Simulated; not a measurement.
# PtPd2Gd3Mg3, PBE: a self-consistent calculation at fixed positions

Program: an electronic-structure code (development build), plane waves with its own PAW datasets. The cell is a crystal's, with a point defect. It was generated, and needn't be a real material.

## Input

Lengths are in Å, energies in eV and positions fractional. Keys for the starting density, mixing and convergence are left out.

```yaml
crystal:
  lattice:
    - [7.844694, -0.198522, -0.108374]
    - [-4.094272, 6.397483, -0.114384]
    - [-0.058384, -0.104863, 3.995132]
  atoms:
    - { symbol: Pt, position: [0.328366, 0.656437, 0.469999] }
    - { symbol: Pd, position: [0.674288, 0.313151, 0.553655] }
    - { symbol: Gd, position: [0.375233, 0.983046, 0.994802] }
    - { symbol: Gd, position: [0.605761, 0.611805, 0.04651] }
    - { symbol: Gd, position: [0.983362, 0.39297, 0.991269] }
    - { symbol: Pd, position: [0.977606, 0.96825, 0.979744] }
    - { symbol: Mg, position: [0.740414, 0.048649, 0.464655] }
    - { symbol: Mg, position: [0.240582, 0.211772, 0.497863] }
    - { symbol: Mg, position: [0.006876, 0.747029, 0.511151] }
kpoints:
  mp_grid: { grid: [3, 3, 5], shift: [0.5, 0.5, 0.0] }
magnetization:
  spin_polarized: false
scf:
  occupations: { method: fermi_dirac }
  lower_state_search: "off"
hamiltonian:
  pseudopotentials: { kind: paw }
  xc: pbe
basis:
  ecutwfc: 420
```

## Result

- Free energy: -60221.0210 eV per cell, -6691.2246 eV per atom (its zero depends on the PAW datasets)
- Energy extrapolated to zero smearing: -60219.7079 eV per cell
- Valence electrons: 138
- k-points at the start of the run: 23
- Spin: not polarised

Electrons near each atom are the smooth valence density's integral over a sphere (radii in Å: Pt 1.40, Pd 1.40, Gd 1.40, Mg 1.40). The spheres may overlap, only waves up to 11 Å⁻¹ are summed, and the values aren't ionic charges.

| Atom | Electrons |
|---|---|
| Pt 1 | 16.95 |
| Pd 2 | 17.40 |
| Gd 3 | 15.90 |
| Gd 4 | 15.87 |
| Gd 5 | 15.93 |
| Pd 6 | 17.39 |
| Mg 7 | 9.22 |
| Mg 8 | 9.02 |
| Mg 9 | 9.14 |

Long-wave Fourier components of the smooth valence density, as its integral over the cell times exp(-iG·r), in electrons:

| h k l | d, Å | Re | Im |
|---|---|---|---|
| 1 -1 0 | 6.815 | -6.57 | -2.28 |
| 1 0 0 | 6.494 | 2.31 | 2.45 |
| 0 1 0 | 6.285 | 2.81 | 1.11 |
| 0 0 1 | 3.990 | 1.76 | -0.01 |
| 2 -1 0 | 3.917 | 11.3 | 4.76 |
| 1 -2 0 | 3.780 | 14.0 | -21.9 |
| 1 1 0 | 3.615 | 19.3 | -10.2 |
| 1 0 -1 | 3.483 | 13.3 | -2.46 |
| 0 1 -1 | 3.454 | 2.23 | 4.92 |
| 1 -1 1 | 3.447 | 21.7 | -4.44 |
| 1 -1 -1 | 3.439 | 6.70 | 3.10 |
| 2 -2 0 | 3.407 | 16.8 | -4.07 |
| 1 0 1 | 3.321 | 8.44 | 6.16 |
| 0 1 1 | 3.289 | 15.5 | 8.85 |

This state isn't known to be the ground state.
